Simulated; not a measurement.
# Ir4Cm2, PBE: a self-consistent calculation at fixed positions

Program: an electronic-structure code (development build), plane waves with its own PAW datasets. The cell is strained, with displaced atoms. It was generated, and needn't be a real material.

## Input

Lengths are in Å, energies in eV and positions fractional. Keys for the starting density, mixing and convergence are left out.

```yaml
crystal:
  lattice:
    - [-0.127058, 3.798855, 3.728495]
    - [3.81668, -0.018401, 3.619838]
    - [3.914786, 3.788304, -0.116507]
  atoms:
    - { symbol: Ir, position: [0.693672, 0.576133, 0.654091] }
    - { symbol: Ir, position: [0.164169, 0.619101, 0.606137] }
    - { symbol: Ir, position: [0.630065, 0.622516, 0.127981] }
    - { symbol: Ir, position: [0.661102, 0.129848, 0.600941] }
    - { symbol: Cm, position: [0.002803, 0.943441, 0.984843] }
    - { symbol: Cm, position: [0.291045, 0.211589, 0.232406] }
kpoints:
  mp_grid: { grid: [4, 4, 4], shift: [0.0, 0.0, 0.0] }
magnetization:
  spin_polarized: false
scf:
  occupations: { method: fermi_dirac }
  lower_state_search: "off"
hamiltonian:
  pseudopotentials: { kind: paw }
  xc: pbe
basis:
  ecutwfc: 420
```

## Result

- Free energy: -80125.0948 eV per cell, -13354.1825 eV per atom (its zero depends on the PAW datasets)
- Energy extrapolated to zero smearing: -80124.5640 eV per cell
- Valence electrons: 104
- k-points at the start of the run: 36
- Spin: not polarised

Electrons near each atom are the smooth valence density's integral over a sphere (radii in Å: Ir 1.40, Cm 1.40). The spheres may overlap, only waves up to 11 Å⁻¹ are summed, and the values aren't ionic charges.

| Atom | Electrons |
|---|---|
| Ir 1 | 16.12 |
| Ir 2 | 16.07 |
| Ir 3 | 16.11 |
| Ir 4 | 16.08 |
| Cm 5 | 15.63 |
| Cm 6 | 15.56 |

Long-wave Fourier components of the smooth valence density, as its integral over the cell times exp(-iG·r), in electrons:

| h k l | d, Å | Re | Im |
|---|---|---|---|
| 1 0 0 | 4.502 | -4.01 | 8.92 |
| 0 0 1 | 4.487 | -4.74 | 5.52 |
| 0 1 0 | 4.336 | -6.23 | 6.35 |
| 1 1 1 | 4.309 | -7.54 | -1.01 |
| 0 1 1 | 3.924 | 1.52 | 1.26 |
| 1 0 1 | 3.803 | -5.64 | 4.81 |
| 1 1 0 | 3.728 | 3.18 | 3.54 |
| 1 0 -1 | 2.786 | 16.6 | -6.40 |
| 1 -1 0 | 2.741 | 13.7 | -9.51 |
| 1 1 2 | 2.720 | 16.8 | 11.5 |
| 0 1 -1 | 2.665 | 15.3 | 7.94 |
| 2 1 1 | 2.659 | 18.0 | 7.40 |
| 1 2 1 | 2.627 | 13.5 | 9.11 |
| 1 -1 -1 | 2.393 | 22.7 | 12.2 |

This state isn't known to be the ground state.
